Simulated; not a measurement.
# Al4Er2, PBE with spin-orbit coupling: a self-consistent calculation at fixed positions

Program: an electronic-structure code (development build), plane waves with its own PAW datasets. The cell is a known structure type with other elements put in, at an estimated volume. It was generated, and needn't be a real material.

## Input

Lengths are in Å, energies in eV and positions fractional. Keys for the starting density, mixing and convergence are left out.

```yaml
crystal:
  lattice:
    - [0.0, 3.89845397, 3.89845397]
    - [3.89845397, 0.0, 3.89845397]
    - [3.89845397, 3.89845397, 0.0]
  atoms:
    - { symbol: Al, position: [0.625, 0.625, 0.625] }
    - { symbol: Al, position: [0.125, 0.625, 0.625] }
    - { symbol: Al, position: [0.625, 0.625, 0.125] }
    - { symbol: Al, position: [0.625, 0.125, 0.625] }
    - { symbol: Er, position: [0.0, 0.0, 0.0], spin: 3, spin_axis: [-0.62233, -0.37085, 0.68932] }
    - { symbol: Er, position: [0.25, 0.25, 0.25], spin: 3, spin_axis: [-0.62233, -0.37085, 0.68932] }
kpoints:
  mp_grid: { grid: [4, 4, 4], shift: [0.0, 0.0, 0.0] }
magnetization:
  noncollinear: true
  spin_orbit: true
scf:
  occupations: { method: fermi_dirac }
hamiltonian:
  pseudopotentials: { kind: paw_fr }
  xc: pbe
basis:
  ecutwfc: 420
```

## Result

- Free energy: -26355.8881 eV per cell, -4392.6480 eV per atom (its zero depends on the PAW datasets)
- Energy extrapolated to zero smearing: -26355.7456 eV per cell
- Valence electrons: 56
- k-points at the start of the run: 36
- Spin: spinor wavefunctions
- Total spin moment of the cell: about (-2.6, -2.4, 2.6) μB

Electrons near each atom are the smooth valence density's integral over a sphere (radii in Å: Al 1.40, Er 1.40). The spheres may overlap, only waves up to 11 Å⁻¹ are summed, and the values aren't ionic charges. The spin moments are the program's own, under a smooth weight round each atom that overlaps its neighbours', so an atom can show some of a neighbour's spin and they needn't add up to the total.

| Atom | Electrons | Spin moment (x, y, z), μB |
|---|---|---|
| Al 1 | 2.19 | 0.00, 0.00, 0.00 |
| Al 2 | 2.19 | 0.00, 0.00, 0.00 |
| Al 3 | 2.19 | 0.00, 0.00, 0.00 |
| Al 4 | 2.19 | 0.00, 0.00, 0.00 |
| Er 5 | 19.98 | -1.27, -1.16, 1.28 |
| Er 6 | 19.98 | -1.27, -1.16, 1.28 |

Long-wave Fourier components of the smooth valence density, as its integral over the cell times exp(-iG·r), in electrons:

| h k l | d, Å | Re | Im |
|---|---|---|---|
| 1 1 1 | 4.502 | 15.6 | 15.6 |
| 0 0 1 | 4.502 | 15.6 | -15.6 |
| 0 1 0 | 4.502 | 15.6 | -15.6 |
| 1 0 0 | 4.502 | 15.6 | -15.6 |
| 0 1 -1 | 2.757 | 27.2 | 0.00 |
| 1 0 -1 | 2.757 | 27.2 | 0.00 |
| 1 1 2 | 2.757 | 27.2 | 0.00 |
| 1 2 1 | 2.757 | 27.2 | 0.00 |
| 1 -1 0 | 2.757 | 27.2 | 0.00 |
| 2 1 1 | 2.757 | 27.2 | 0.00 |
| 0 2 1 | 2.351 | 12.1 | 12.1 |
| 1 2 2 | 2.351 | 12.1 | -12.1 |
| 2 0 1 | 2.351 | 12.1 | 12.1 |
| 2 1 2 | 2.351 | 12.1 | -12.1 |

This state isn't known to be the ground state. An open f shell has many self-consistent states, and a run often ends in a higher one.
